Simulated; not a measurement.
# Ba8C4, PBE with spin-orbit coupling: a self-consistent calculation at fixed positions

Program: an electronic-structure code (development build), plane waves with its own PAW datasets. The cell is a known structure type with other elements put in, at an estimated volume. It was generated, and needn't be a real material.

## Input

Lengths are in Å, energies in eV and positions fractional. Keys for the starting density, mixing and convergence are left out.

```yaml
crystal:
  lattice:
    - [6.218981, 0.0, 0.0]
    - [0.0, 7.821726, 0.0]
    - [0.0, 0.0, 6.844011]
  atoms:
    - { symbol: Ba, position: [0.247, 0.132, 0.079] }
    - { symbol: Ba, position: [0.253, 0.368, 0.579] }
    - { symbol: Ba, position: [0.747, 0.368, 0.921] }
    - { symbol: Ba, position: [0.753, 0.132, 0.421] }
    - { symbol: Ba, position: [0.753, 0.868, 0.921] }
    - { symbol: Ba, position: [0.747, 0.632, 0.421] }
    - { symbol: Ba, position: [0.253, 0.632, 0.079] }
    - { symbol: Ba, position: [0.247, 0.868, 0.579] }
    - { symbol: C, position: [0.0, 0.38, 0.25] }
    - { symbol: C, position: [0.5, 0.12, 0.75] }
    - { symbol: C, position: [0.0, 0.62, 0.75] }
    - { symbol: C, position: [0.5, 0.88, 0.25] }
kpoints:
  mp_grid: { grid: [3, 3, 3], shift: [0.0, 0.5, 0.0] }
magnetization:
  noncollinear: true
  spin_orbit: true
scf:
  occupations: { method: fermi_dirac }
hamiltonian:
  pseudopotentials: { kind: paw_fr }
  xc: pbe
basis:
  ecutwfc: 420
```

## Result

- Free energy: -48628.4865 eV per cell, -4052.3739 eV per atom (its zero depends on the PAW datasets)
- Energy extrapolated to zero smearing: -48628.2722 eV per cell
- Valence electrons: 96
- k-points at the start of the run: 8
- Spin: spinor wavefunctions, with every site's spin moment under 0.01 μB

Electrons near each atom are the smooth valence density's integral over a sphere (radii in Å: Ba 1.40, C 1.06). The spheres may overlap, only waves up to 11 Å⁻¹ are summed, and the values aren't ionic charges.

| Atom | Electrons |
|---|---|
| Ba 1 | 7.50 |
| Ba 2 | 7.50 |
| Ba 3 | 7.50 |
| Ba 4 | 7.50 |
| Ba 5 | 7.50 |
| Ba 6 | 7.50 |
| Ba 7 | 7.50 |
| Ba 8 | 7.50 |
| C 9 | 3.47 |
| C 10 | 3.47 |
| C 11 | 3.47 |
| C 12 | 3.47 |

Long-wave Fourier components of the smooth valence density, as its integral over the cell times exp(-iG·r), in electrons:

| h k l | d, Å | Re | Im |
|---|---|---|---|
| 1 1 0 | 4.868 | -9.82 | 0.00 |
| 1 -1 0 | 4.868 | -9.82 | 0.00 |
| 1 1 1 | 3.967 | -9.12 | 0.00 |
| 1 1 -1 | 3.967 | 9.12 | 0.00 |
| 1 -1 1 | 3.967 | 9.12 | 0.00 |
| 1 -1 -1 | 3.967 | -9.12 | 0.00 |
| 0 2 0 | 3.911 | -2.79 | 0.00 |
| 0 0 2 | 3.422 | 7.04 | 0.00 |
| 0 2 1 | 3.396 | -4.52 | 0.00 |
| 0 2 -1 | 3.396 | 4.52 | 0.00 |
| 2 0 0 | 3.110 | -19.2 | 0.00 |
| 1 0 2 | 2.998 | -23.2 | 0.00 |
| 1 0 -2 | 2.998 | 23.2 | 0.00 |
| 1 2 1 | 2.980 | -24.0 | 0.00 |

This state isn't known to be the ground state.
